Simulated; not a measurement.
# Ir3B4Y2, PBE: a self-consistent calculation at fixed positions

Program: an electronic-structure code (development build), plane waves with its own PAW datasets. The cell is a crystal's, with a point defect. It was generated, and needn't be a real material.

## Input

Lengths are in Å, energies in eV and positions fractional. Keys for the starting density, mixing and convergence are left out.

```yaml
crystal:
  lattice:
    - [-0.101228, 4.680004, 2.809231]
    - [-0.031425, -4.638173, 2.741969]
    - [5.564493, -0.0618, -2.900526]
  atoms:
    - { symbol: Ir, position: [0.019851, 0.779079, 0.50535] }
    - { symbol: Ir, position: [0.255264, 0.485106, 0.003789] }
    - { symbol: Ir, position: [0.993367, 0.260263, 0.493697] }
    - { symbol: B, position: [0.681929, 0.788511, 0.229354] }
    - { symbol: B, position: [0.080183, 0.449417, 0.259033] }
    - { symbol: B, position: [0.320261, 0.212501, 0.761019] }
    - { symbol: B, position: [0.943459, 0.586489, 0.777613] }
    - { symbol: "Y", position: [0.382993, 0.141045, 0.252556] }
    - { symbol: "Y", position: [0.620137, 0.871237, 0.738443] }
kpoints:
  mp_grid: { grid: [4, 4, 4], shift: [0.5, 0.0, 0.5] }
magnetization:
  spin_polarized: false
scf:
  occupations: { method: fermi_dirac }
  lower_state_search: "off"
hamiltonian:
  pseudopotentials: { kind: paw }
  xc: pbe
basis:
  ecutwfc: 420
```

## Result

- Free energy: -44130.0680 eV per cell, -4903.3409 eV per atom (its zero depends on the PAW datasets)
- Energy extrapolated to zero smearing: -44129.9994 eV per cell
- Valence electrons: 85
- k-points at the start of the run: 32
- Spin: not polarised

Electrons near each atom are the smooth valence density's integral over a sphere (radii in Å: Ir 1.40, B 1.15, Y 1.40). The spheres may overlap, only waves up to 11 Å⁻¹ are summed, and the values aren't ionic charges.

| Atom | Electrons |
|---|---|
| Ir 1 | 16.39 |
| Ir 2 | 16.51 |
| Ir 3 | 16.40 |
| B 4 | 3.11 |
| B 5 | 3.01 |
| B 6 | 2.99 |
| B 7 | 2.59 |
| Y 8 | 8.84 |
| Y 9 | 8.83 |

Long-wave Fourier components of the smooth valence density, as its integral over the cell times exp(-iG·r), in electrons:

| h k l | d, Å | Re | Im |
|---|---|---|---|
| 0 0 1 | 5.493 | -14.3 | -0.51 |
| 1 -1 0 | 4.658 | 1.99 | 13.1 |
| 1 0 -1 | 4.474 | -17.8 | -12.2 |
| 0 1 -1 | 4.401 | -5.45 | -2.05 |
| 1 0 0 | 4.321 | 16.7 | -14.2 |
| 0 1 0 | 4.299 | -4.56 | -1.33 |
| 1 -1 -1 | 3.578 | 8.79 | 11.1 |
| 1 -1 1 | 3.528 | -4.28 | 10.6 |
| 1 0 -2 | 2.980 | 25.2 | -11.8 |
| 0 1 -2 | 2.943 | -16.1 | -0.36 |
| 0 1 1 | 2.853 | -17.8 | 0.11 |
| 1 0 1 | 2.846 | -24.3 | -8.59 |
| 1 1 -1 | 2.773 | -3.16 | 9.30 |
| 0 0 2 | 2.747 | 13.1 | -0.50 |

This state isn't known to be the ground state.
